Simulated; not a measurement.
# Nd2Ga4, PBE: a self-consistent calculation at fixed positions

Program: an electronic-structure code (development build), plane waves with its own PAW datasets. The cell matches entry 1522483 of the Crystallography Open Database, at 0.985 times its volume per atom.

## Input

Lengths are in Å, energies in eV and positions fractional. Keys for the starting density, mixing and convergence are left out.

```yaml
crystal:
  lattice:
    - [2.1266422, 3.68345373, 0.0]
    - [6.3799266, -3.68345373, 0.0]
    - [0.0, 0.0, 4.2532844]
  atoms:
    - { symbol: Nd, position: [0.0, 0.0, 0.0], spin: 3.0 }
    - { symbol: Nd, position: [0.5, 0.5, 0.0], spin: 3.0 }
    - { symbol: Ga, position: [0.0, 0.3333, 0.5] }
    - { symbol: Ga, position: [0.5, 0.8333, 0.5] }
    - { symbol: Ga, position: [0.49995, 0.16665, 0.5] }
    - { symbol: Ga, position: [0.99995, 0.66665, 0.5] }
kpoints:
  mp_grid: { grid: [4, 3, 4], shift: [0.5, 0.5, 0.5] }
magnetization:
  spin_polarized: true
scf:
  occupations: { method: fermi_dirac }
hamiltonian:
  pseudopotentials: { kind: paw }
  xc: pbe
basis:
  ecutwfc: 420
```

## Result

- Free energy: -29797.8127 eV per cell, -4966.3021 eV per atom (its zero depends on the PAW datasets)
- Energy extrapolated to zero smearing: -29797.6842 eV per cell
- Valence electrons: 80
- k-points at the start of the run: 24 (the crystal's symmetry wasn't imposed)
- Spin: collinear
- Total spin moment of the cell: about 6.9 μB

Electrons near each atom are the smooth valence density's integral over a sphere (radii in Å: Nd 1.40, Ga 1.40). The spheres may overlap, only waves up to 11 Å⁻¹ are summed, and the values aren't ionic charges. The spin moments are the program's own, from other spheres that don't overlap.

| Atom | Electrons | Spin moment, μB |
|---|---|---|
| Nd 1 | 11.49 | 3.29 |
| Nd 2 | 11.49 | 3.29 |
| Ga 3 | 12.28 | -0.01 |
| Ga 4 | 12.28 | -0.01 |
| Ga 5 | 12.28 | -0.01 |
| Ga 6 | 12.28 | -0.01 |

Long-wave Fourier components of the smooth valence density, as its integral over the cell times exp(-iG·r), in electrons:

| h k l | d, Å | Re | Im |
|---|---|---|---|
| 0 0 1 | 4.253 | -24.1 | 0.00 |
| 1 -1 0 | 3.683 | -3.88 | 0.00 |
| 0 2 0 | 3.683 | -3.90 | -0.01 |
| 1 1 0 | 3.683 | -3.90 | -0.01 |
| 1 -1 1 | 2.784 | 29.3 | 0.00 |
| 1 -1 -1 | 2.784 | 29.2 | 0.00 |
| 0 2 1 | 2.784 | 29.3 | 0.01 |
| 0 2 -1 | 2.784 | 29.3 | 0.01 |
| 1 1 1 | 2.784 | 29.3 | 0.01 |
| 1 1 -1 | 2.784 | 29.3 | 0.01 |
| 1 -3 0 | 2.127 | 36.3 | -0.01 |
| 2 0 0 | 2.127 | 36.3 | 0.01 |
| 0 0 2 | 2.127 | 36.3 | 0.00 |
| 1 3 0 | 2.127 | 36.3 | 0.02 |

This state isn't known to be the ground state. An open f shell has many self-consistent states, and a run often ends in a higher one.
